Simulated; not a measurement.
# AgPbLi2, PBE: a self-consistent calculation at fixed positions

Program: an electronic-structure code (development build), plane waves with its own PAW datasets. The cell is a known structure type with other elements put in, at an estimated volume. It was generated, and needn't be a real material.

## Input

Lengths are in Å, energies in eV and positions fractional. Keys for the starting density, mixing and convergence are left out.

```yaml
crystal:
  lattice:
    - [0.0, 3.355275, 3.355275]
    - [3.355275, 0.0, 3.355275]
    - [3.355275, 3.355275, 0.0]
  atoms:
    - { symbol: Ag, position: [0.75, 0.75, 0.75] }
    - { symbol: Pb, position: [0.0, 0.0, 0.0] }
    - { symbol: Li, position: [0.5, 0.5, 0.5] }
    - { symbol: Li, position: [0.25, 0.25, 0.25] }
kpoints:
  mp_grid: { grid: [5, 5, 5], shift: [0.0, 0.0, 0.0] }
magnetization:
  spin_polarized: false
scf:
  occupations: { method: fermi_dirac }
  lower_state_search: "off"
hamiltonian:
  pseudopotentials: { kind: paw }
  xc: pbe
basis:
  ecutwfc: 420
```

## Result

- Free energy: -19907.4973 eV per cell, -4976.8743 eV per atom (its zero depends on the PAW datasets)
- Energy extrapolated to zero smearing: -19907.4805 eV per cell
- Valence electrons: 39
- k-points at the start of the run: 10
- Spin: not polarised

Electrons near each atom are the smooth valence density's integral over a sphere (radii in Å: Ag 1.40, Pb 1.40, Li 1.40). The spheres may overlap, only waves up to 11 Å⁻¹ are summed, and the values aren't ionic charges.

| Atom | Electrons |
|---|---|
| Ag 1 | 18.08 |
| Pb 2 | 12.13 |
| Li 3 | 2.59 |
| Li 4 | 2.65 |

Long-wave Fourier components of the smooth valence density, as the integral over the cell of the density times exp(-iG·r), in electrons:

| h k l | d, Å | Re | Im |
|---|---|---|---|
| 0 0 1 | 3.874 | 7.28 | 12.6 |
| 0 1 0 | 3.874 | 7.28 | 12.6 |
| 1 0 0 | 3.874 | 7.28 | 12.6 |
| 1 1 1 | 3.874 | 7.28 | -12.6 |
| 0 1 1 | 3.355 | -5.26 | 0.00 |
| 1 0 1 | 3.355 | -5.26 | 0.00 |
| 1 1 0 | 3.355 | -5.26 | 0.00 |
| 0 1 -1 | 2.373 | 19.0 | 0.00 |
| 1 0 -1 | 2.373 | 19.0 | 0.00 |
| 1 1 2 | 2.373 | 19.0 | 0.00 |
| 1 2 1 | 2.373 | 19.0 | 0.00 |
| 1 -1 0 | 2.373 | 19.0 | 0.00 |
| 2 1 1 | 2.373 | 19.0 | 0.00 |
| 0 1 2 | 2.023 | 2.82 | -6.96 |

This state isn't known to be the ground state.
